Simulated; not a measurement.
# Au5ZnAg, a composed functional: a self-consistent calculation at fixed positions

Program: an electronic-structure code (development build), plane waves with its own PAW datasets. The cell is a known structure type with other elements put in, then strained and with its atoms displaced. It was generated, and needn't be a real material.

## Input

Lengths are in Å, energies in eV and positions fractional. Keys for the starting density, mixing and convergence are left out.

```yaml
crystal:
  lattice:
    - [4.143081, -0.043553, 0.118644]
    - [-0.043553, 3.969073, -0.045785]
    - [0.20838, -0.080414, 7.179479]
  atoms:
    - { symbol: Au, position: [0.471004, 0.049666, 0.739365] }
    - { symbol: Au, position: [0.067236, 0.54506, 0.711794] }
    - { symbol: Au, position: [0.465504, 0.95553, 0.270023] }
    - { symbol: Au, position: [0.019366, 0.465667, 0.290766] }
    - { symbol: Au, position: [0.002883, 0.982523, 0.973459] }
    - { symbol: Zn, position: [0.513341, 0.350737, 0.013999] }
    - { symbol: Ag, position: [0.021205, 0.002481, 0.505378] }
kpoints:
  mp_grid: { grid: [3, 3, 2], shift: [0, 0, 0] }
magnetization:
  spin_polarized: false
scf:
  occupations: { method: fermi_dirac }
hamiltonian:
  pseudopotentials: { kind: paw }
  xc:
    exchange: pbe
    correlation: pbe
    exx: { coeff: 0.105, omega: 0.293 }
basis:
  ecutwfc: 420
```

## Result

The hybrid ran on the mesh above. Its free energy and density were then corrected to a 4×5×3 mesh, by adding the change that a PBE run showed between the two meshes.

- Free energy: -76660.3090 eV per cell, -10951.4727 eV per atom (its zero depends on the PAW datasets)
- Valence electrons: 126
- k-points at the start of the run: 10
- Spin: not polarised

Electrons near each atom are the smooth valence density's integral over a sphere (radii in Å: Au 1.40, Zn 1.40, Ag 1.40). The spheres may overlap, only waves up to 11 Å⁻¹ are summed, and the values aren't ionic charges.

| Atom | Electrons |
|---|---|
| Au 1 | 18.18 |
| Au 2 | 18.19 |
| Au 3 | 18.02 |
| Au 4 | 18.01 |
| Au 5 | 18.10 |
| Zn 6 | 11.63 |
| Ag 7 | 18.77 |

Long-wave Fourier components of the smooth valence density, as its integral over the cell times exp(-iG·r), in electrons:

| h k l | d, Å | Re | Im |
|---|---|---|---|
| 0 0 1 | 7.169 | -1.24 | 2.65 |
| 1 0 0 | 4.137 | 19.0 | -15.0 |
| 0 1 0 | 3.968 | 22.9 | -5.94 |
| 1 0 1 | 3.676 | -10.2 | 7.08 |
| 0 0 2 | 3.585 | -14.0 | 3.78 |
| 0 1 -1 | 3.504 | -2.85 | -9.23 |
| 1 0 -1 | 3.498 | -16.9 | 2.27 |
| 0 1 1 | 3.440 | -1.98 | -2.81 |
| 1 -1 0 | 2.893 | -15.5 | -9.32 |
| 1 1 0 | 2.835 | -12.0 | 7.71 |
| 1 0 2 | 2.789 | 15.9 | 12.0 |
| 1 -1 1 | 2.737 | 17.4 | -5.26 |
| 0 1 -2 | 2.689 | 15.2 | -9.93 |
| 1 1 1 | 2.658 | -3.05 | 10.5 |

This state isn't known to be the ground state.
